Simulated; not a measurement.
# SiSBr, PBE: a self-consistent calculation at fixed positions

Program: an electronic-structure code (development build), plane waves with its own PAW datasets. The system is an isolated atom, molecule or cluster in a periodic box.

## Input

Lengths are in Å, energies in eV and positions fractional. Keys for the starting density, mixing and convergence are left out.

```yaml
crystal:
  lattice:
    - [13.132905, 0.0, 0.0]
    - [0.0, 13.104961, 0.0]
    - [0.0, 0.0, 12.545717]
  atoms:
    - { symbol: Si, position: [0.447934665, 0.575812303, 0.517004187] }
    - { symbol: S, position: [0.585026204, 0.584141356, 0.565603827] }
    - { symbol: Br, position: [0.414973796, 0.415858644, 0.434396173] }
kpoints:
  mp_grid: { grid: [1, 1, 1], shift: [0.0, 0.0, 0.0] }
magnetization:
  spin_polarized: true
scf:
  occupations: { method: fermi_dirac }
hamiltonian:
  pseudopotentials: { kind: paw }
  xc: pbe
basis:
  ecutwfc: 420
```

## Result

- Free energy: -4320.2432 eV per cell, -1440.0811 eV per atom (its zero depends on the PAW datasets)
- Energy extrapolated to zero smearing: -4320.2371 eV per cell
- Valence electrons: 17
- k-points at the start of the run: 1
- Spin: collinear
- Total spin moment of the cell: about 1.0 μB

Electrons near each atom are the smooth valence density's integral over a sphere (radii in Å: Si 1.40, S 1.32, Br 1.40). The spheres may overlap, only waves up to 11 Å⁻¹ are summed, and the values aren't ionic charges. The spin moments are the program's own, from other spheres that don't overlap.

| Atom | Electrons | Spin moment, μB |
|---|---|---|
| Si 1 | 3.47 | 0.10 |
| S 2 | 5.37 | 0.13 |
| Br 3 | 6.01 | 0.14 |

Long-wave Fourier components of the smooth valence density, as its integral over the cell times exp(-iG·r), in electrons:

| h k l | d, Å | Re | Im |
|---|---|---|---|
| 1 0 0 | 13.133 | -14.2 | -1.58 |
| 0 1 0 | 13.105 | -14.0 | 1.16 |
| 0 0 1 | 12.546 | -15.0 | 0.02 |
| 1 1 0 | 9.277 | 9.10 | 0.25 |
| 1 -1 0 | 9.277 | 14.3 | 2.39 |
| 1 0 1 | 9.072 | 10.2 | 1.35 |
| 1 0 -1 | 9.072 | 14.8 | 1.49 |
| 0 1 1 | 9.062 | 9.78 | -1.09 |
| 0 1 -1 | 9.062 | 14.9 | -1.10 |
| 1 1 1 | 7.459 | -4.02 | -0.02 |
| 1 1 -1 | 7.459 | -12.1 | -0.34 |
| 1 -1 1 | 7.459 | -12.8 | -2.28 |
| 1 -1 -1 | 7.459 | -12.4 | -2.12 |
| 2 0 0 | 6.566 | 7.59 | 2.29 |

This state isn't known to be the ground state.
